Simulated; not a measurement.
# Se2KO2, r2SCAN: a self-consistent calculation at fixed positions

Program: an electronic-structure code (development build), plane waves with its own PAW datasets. The cell is a known structure type with other elements put in, at an estimated volume. It was generated, and needn't be a real material.

## Input

Lengths are in Å, energies in eV and positions fractional. Keys for the starting density, mixing and convergence are left out.

```yaml
crystal:
  lattice:
    - [0.0, 3.851641, 0.0]
    - [3.851641, 0.0, 0.0]
    - [1.925821, 1.925821, -6.631354]
  atoms:
    - { symbol: Se, position: [0.36, 0.36, 0.28] }
    - { symbol: Se, position: [0.64, 0.64, 0.72] }
    - { symbol: K, position: [0.0, 0.0, 0.0] }
    - { symbol: O, position: [0.75, 0.25, 0.5] }
    - { symbol: O, position: [0.25, 0.75, 0.5] }
kpoints:
  mp_grid: { grid: [5, 5, 3], shift: [0.0, 0.0, 0.0] }
magnetization:
  spin_polarized: false
scf:
  occupations: { method: fermi_dirac }
  lower_state_search: "off"
hamiltonian:
  pseudopotentials: { kind: paw }
  xc: r2scan
basis:
  ecutwfc: 500
```

## Result

- Free energy: -13627.7403 eV per cell, -2725.5481 eV per atom (its zero depends on the PAW datasets)
- Energy extrapolated to zero smearing: -13627.6465 eV per cell
- Valence electrons: 53
- k-points at the start of the run: 24
- Spin: not polarised

Electrons near each atom are the smooth valence density's integral over a sphere (radii in Å: Se 1.40, K 1.40, O 0.95). The spheres may overlap, only waves up to 11 Å⁻¹ are summed, and the values aren't ionic charges.

| Atom | Electrons |
|---|---|
| Se 1 | 14.61 |
| Se 2 | 14.61 |
| K 3 | 7.86 |
| O 4 | 5.32 |
| O 5 | 5.32 |

Long-wave Fourier components of the smooth valence density, as its integral over the cell times exp(-iG·r), in electrons:

| h k l | d, Å | Re | Im |
|---|---|---|---|
| 0 0 1 | 6.631 | -9.13 | 0.00 |
| 0 1 0 | 3.699 | -9.55 | 0.00 |
| 0 1 1 | 3.699 | -9.55 | 0.00 |
| 1 0 1 | 3.699 | -9.55 | 0.00 |
| 1 0 0 | 3.699 | -9.55 | 0.00 |
| 0 0 2 | 3.316 | -6.59 | 0.00 |
| 0 1 2 | 2.904 | 23.3 | 0.00 |
| 0 1 -1 | 2.904 | 23.3 | 0.00 |
| 1 0 2 | 2.904 | 23.3 | 0.00 |
| 1 0 -1 | 2.904 | 23.3 | 0.00 |
| 1 1 1 | 2.724 | 16.6 | 0.00 |
| 1 -1 0 | 2.724 | 16.6 | 0.00 |
| 1 1 0 | 2.519 | 8.32 | 0.00 |
| 1 1 2 | 2.519 | 8.32 | 0.00 |

This state isn't known to be the ground state.
